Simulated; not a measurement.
# P2Li2S8Zn2, PBE: a self-consistent calculation at fixed positions

Program: an electronic-structure code (development build), plane waves with its own PAW datasets. The cell is strained, with displaced atoms. It was generated, and needn't be a real material.

## Input

Lengths are in Å, energies in eV and positions fractional. Keys for the starting density, mixing and convergence are left out.

```yaml
crystal:
  lattice:
    - [-2.913233, 2.914547, 4.524336]
    - [5.82158, -0.004394, -0.000316]
    - [2.904444, 8.783431, -4.555607]
  atoms:
    - { symbol: P, position: [0.156002, 0.291136, 0.612344] }
    - { symbol: P, position: [0.603978, 0.256748, 0.116452] }
    - { symbol: Li, position: [0.252836, 0.503234, 0.253846] }
    - { symbol: Li, position: [0.749542, 0.515238, 0.732732] }
    - { symbol: S, position: [0.325747, 0.897727, 0.070312] }
    - { symbol: S, position: [0.858792, 0.935856, 0.583199] }
    - { symbol: S, position: [0.381879, 0.101065, 0.687667] }
    - { symbol: S, position: [0.910459, 0.136105, 0.163518] }
    - { symbol: S, position: [0.047578, 0.328454, 0.816572] }
    - { symbol: S, position: [0.553494, 0.31615, 0.302084] }
    - { symbol: S, position: [0.141035, 0.580791, 0.454316] }
    - { symbol: S, position: [0.686424, 0.61033, 0.938008] }
    - { symbol: Zn, position: [0.991619, 0.973062, 0.008541] }
    - { symbol: Zn, position: [0.540089, 0.041211, 0.499305] }
kpoints:
  mp_grid: { grid: [4, 4, 2], shift: [0.5, 0.5, 0.0] }
magnetization:
  spin_polarized: false
scf:
  occupations: { method: fermi_dirac }
  lower_state_search: "off"
hamiltonian:
  pseudopotentials: { kind: paw }
  xc: pbe
basis:
  ecutwfc: 420
```

## Result

- Free energy: -15782.6343 eV per cell, -1127.3310 eV per atom (its zero depends on the PAW datasets)
- Energy extrapolated to zero smearing: -15782.6342 eV per cell
- Valence electrons: 88
- k-points at the start of the run: 16
- Spin: not polarised

Electrons near each atom are the smooth valence density's integral over a sphere (radii in Å: P 1.39, Li 1.40, S 1.32, Zn 1.40). The spheres may overlap, only waves up to 11 Å⁻¹ are summed, and the values aren't ionic charges.

| Atom | Electrons |
|---|---|
| P 1 | 5.12 |
| P 2 | 4.90 |
| Li 3 | 2.78 |
| Li 4 | 2.85 |
| S 5 | 5.39 |
| S 6 | 5.46 |
| S 7 | 5.33 |
| S 8 | 5.31 |
| S 9 | 5.26 |
| S 10 | 5.48 |
| S 11 | 5.40 |
| S 12 | 5.30 |
| Zn 13 | 11.54 |
| Zn 14 | 11.34 |

Long-wave Fourier components of the smooth valence density, as the integral over the cell of the density times exp(-iG·r), in electrons:

| h k l | d, Å | Re | Im |
|---|---|---|---|
| 0 0 1 | 9.853 | 0.84 | 0.41 |
| 1 0 0 | 5.357 | 2.11 | 2.06 |
| 1 -1 0 | 5.009 | -0.49 | -1.65 |
| 0 1 1 | 5.003 | -0.02 | 4.58 |
| 0 0 2 | 4.927 | 16.8 | -10.5 |
| 1 0 1 | 4.903 | 14.3 | 7.95 |
| 1 -1 -1 | 4.899 | 17.8 | -10.6 |
| 0 1 0 | 4.898 | 17.3 | -11.5 |
| 1 0 -1 | 4.532 | 14.5 | -1.73 |
| 1 -1 1 | 4.129 | 18.0 | 1.33 |
| 0 1 2 | 4.123 | 16.7 | -4.12 |
| 0 1 -1 | 3.953 | 1.74 | 4.57 |
| 1 -1 -2 | 3.950 | -0.74 | 1.51 |
| 1 0 2 | 3.808 | 1.41 | 1.30 |

This state isn't known to be the ground state.
